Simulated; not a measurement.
# Ga2Ti2Fe4, LDA: a self-consistent calculation at fixed positions

Program: an electronic-structure code (development build), plane waves with its own PAW datasets. The cell is a slab in vacuum. It was generated, and needn't be a real material.

## Input

Lengths are in Å, energies in eV and positions fractional. Keys for the starting density, mixing and convergence are left out.

```yaml
crystal:
  lattice:
    - [4.274788, 0.0, 0.0]
    - [-2.119307, 3.715129, 0.0]
    - [0.0, 0.0, 18.444412]
  atoms:
    - { symbol: Ga, position: [0.072417, 0.92948, 0.018114] }
    - { symbol: Ga, position: [0.382482, 0.623557, 0.219852] }
    - { symbol: Ti, position: [0.730803, 0.343855, 0.121774], spin: -1.0 }
    - { symbol: Ti, position: [0.05169, 0.988702, 0.307624], spin: 1.0 }
    - { symbol: Fe, position: [0.367307, 0.630182, 0.074732], spin: -4.0 }
    - { symbol: Fe, position: [0.689808, 0.304179, 0.258735], spin: -4.0 }
    - { symbol: Fe, position: [0.001903, 0.925698, 0.167833], spin: -4.0 }
    - { symbol: Fe, position: [0.285969, 0.598262, 0.348296], spin: -4.0 }
kpoints:
  mp_grid: { grid: [5, 5, 1], shift: [0.5, 0.0, 0.0] }
magnetization:
  spin_polarized: true
scf:
  occupations: { method: fermi_dirac }
hamiltonian:
  pseudopotentials: { kind: paw }
  xc: lda
basis:
  ecutwfc: 420
```

## Result

- Free energy: -29990.1127 eV per cell, -3748.7641 eV per atom (its zero depends on the PAW datasets)
- Energy extrapolated to zero smearing: -29989.9391 eV per cell
- Valence electrons: 114
- k-points at the start of the run: 13
- Spin: collinear
- Total spin moment of the cell: about -5.3 μB

Electrons near each atom are the smooth valence density's integral over a sphere (radii in Å: Ga 1.40, Ti 1.40, Fe 1.40). The spheres may overlap, only waves up to 11 Å⁻¹ are summed, and the values aren't ionic charges. The spin moments are the program's own, from other spheres that don't overlap.

| Atom | Electrons | Spin moment, μB |
|---|---|---|
| Ga 1 | 11.84 | 0.05 |
| Ga 2 | 12.41 | 0.03 |
| Ti 3 | 11.08 | 0.42 |
| Ti 4 | 11.03 | 0.57 |
| Fe 5 | 15.55 | -1.82 |
| Fe 6 | 15.76 | -1.50 |
| Fe 7 | 15.78 | -1.14 |
| Fe 8 | 15.47 | -2.17 |

Long-wave Fourier components of the smooth valence density, as the integral over the cell of the density times exp(-iG·r), in electrons:

| h k l | d, Å | Re | Im |
|---|---|---|---|
| 0 0 1 | 18.444 | 31.4 | -82.9 |
| 0 0 2 | 9.222 | -26.6 | -20.6 |
| 0 0 3 | 6.148 | 11.2 | -0.62 |
| 0 0 4 | 4.611 | 1.52 | -20.0 |
| 0 1 0 | 3.715 | -6.41 | 15.2 |
| 1 0 0 | 3.713 | 5.21 | -15.5 |
| 1 -1 0 | 3.697 | 3.95 | 3.48 |
| 0 0 5 | 3.689 | -4.61 | -1.77 |
| 0 1 1 | 3.642 | 11.5 | 16.0 |
| 0 1 -1 | 3.642 | -0.97 | -0.23 |
| 1 0 1 | 3.640 | -1.91 | -1.39 |
| 1 0 -1 | 3.640 | 11.0 | -0.01 |
| 1 -1 1 | 3.625 | 10.7 | -6.44 |
| 1 -1 -1 | 3.625 | 3.01 | -6.57 |

This state isn't known to be the ground state.
